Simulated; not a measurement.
# AsGa2Er3Al3, a composed functional: a self-consistent calculation at fixed positions

Program: an electronic-structure code (development build), plane waves with its own PAW datasets. The cell is a known structure type with other elements put in, then strained and with its atoms displaced. It was generated, and needn't be a real material.

## Input

Lengths are in Å, energies in eV and positions fractional. Keys for the starting density, mixing and convergence are left out.

```yaml
crystal:
  lattice:
    - [3.481593, 6.054759, 0.013621]
    - [-3.423128, 6.021004, -0.02008]
    - [0.020549, -0.002274, 4.303367]
  atoms:
    - { symbol: As, position: [0.993172, 0.004522, 0.527679] }
    - { symbol: Ga, position: [0.322327, 0.348774, 0.010544] }
    - { symbol: Ga, position: [0.662671, 0.664175, 0.013617] }
    - { symbol: Er, position: [0.552997, 0.427625, 0.498047] }
    - { symbol: Er, position: [0.4369, 0.987785, 0.501662] }
    - { symbol: Er, position: [0.991728, 0.575954, 0.468246] }
    - { symbol: Al, position: [0.247143, 0.74612, 0.010457] }
    - { symbol: Al, position: [0.744821, 0.989135, 0.995497] }
    - { symbol: Al, position: [0.021333, 0.255346, 0.009317] }
kpoints:
  mp_grid: { grid: [3, 3, 4], shift: [0.0, 0.0, 0.0] }
magnetization:
  spin_polarized: false
scf:
  occupations: { method: fermi_dirac, width: 0.0962 }
  lower_state_search: "off"
hamiltonian:
  pseudopotentials: { kind: paw }
  xc: { exchange: { rpw86: 0.78, rpbe: 0.22 }, correlation: pbe }
basis:
  ecutwfc: 420
```

## Result

- Free energy: -50564.8549 eV per cell, -5618.3172 eV per atom (its zero depends on the PAW datasets)
- Energy extrapolated to zero smearing: -50564.1218 eV per cell
- Valence electrons: 116
- k-points at the start of the run: 19
- Spin: not polarised

Electrons near each atom are the smooth valence density's integral over a sphere (radii in Å: As 1.40, Ga 1.40, Er 1.40, Al 1.40). The spheres may overlap, only waves up to 11 Å⁻¹ are summed, and the values aren't ionic charges.

| Atom | Electrons |
|---|---|
| As 1 | 14.10 |
| Ga 2 | 12.36 |
| Ga 3 | 12.30 |
| Er 4 | 20.09 |
| Er 5 | 20.10 |
| Er 6 | 20.14 |
| Al 7 | 2.14 |
| Al 8 | 2.12 |
| Al 9 | 2.13 |

Long-wave Fourier components of the smooth valence density, as its integral over the cell times exp(-iG·r), in electrons:

| h k l | d, Å | Re | Im |
|---|---|---|---|
| 1 1 0 | 6.038 | -12.0 | 1.76 |
| 1 0 0 | 6.019 | -12.9 | -0.38 |
| 0 1 0 | 5.969 | -13.0 | 2.17 |
| 0 0 1 | 4.303 | -38.6 | -3.23 |
| 1 0 1 | 3.514 | -5.04 | -1.48 |
| 1 1 -1 | 3.506 | -8.01 | -6.40 |
| 0 1 -1 | 3.506 | -10.1 | -6.53 |
| 1 1 1 | 3.502 | -5.76 | 3.86 |
| 2 1 0 | 3.492 | 9.61 | 21.2 |
| 1 0 -1 | 3.488 | -5.53 | -0.36 |
| 0 1 1 | 3.476 | -6.90 | 5.32 |
| 1 2 0 | 3.463 | 12.6 | -28.3 |
| 1 -1 0 | 3.452 | 12.3 | -20.0 |
| 2 2 0 | 3.019 | 31.7 | 4.68 |

This state isn't known to be the ground state.
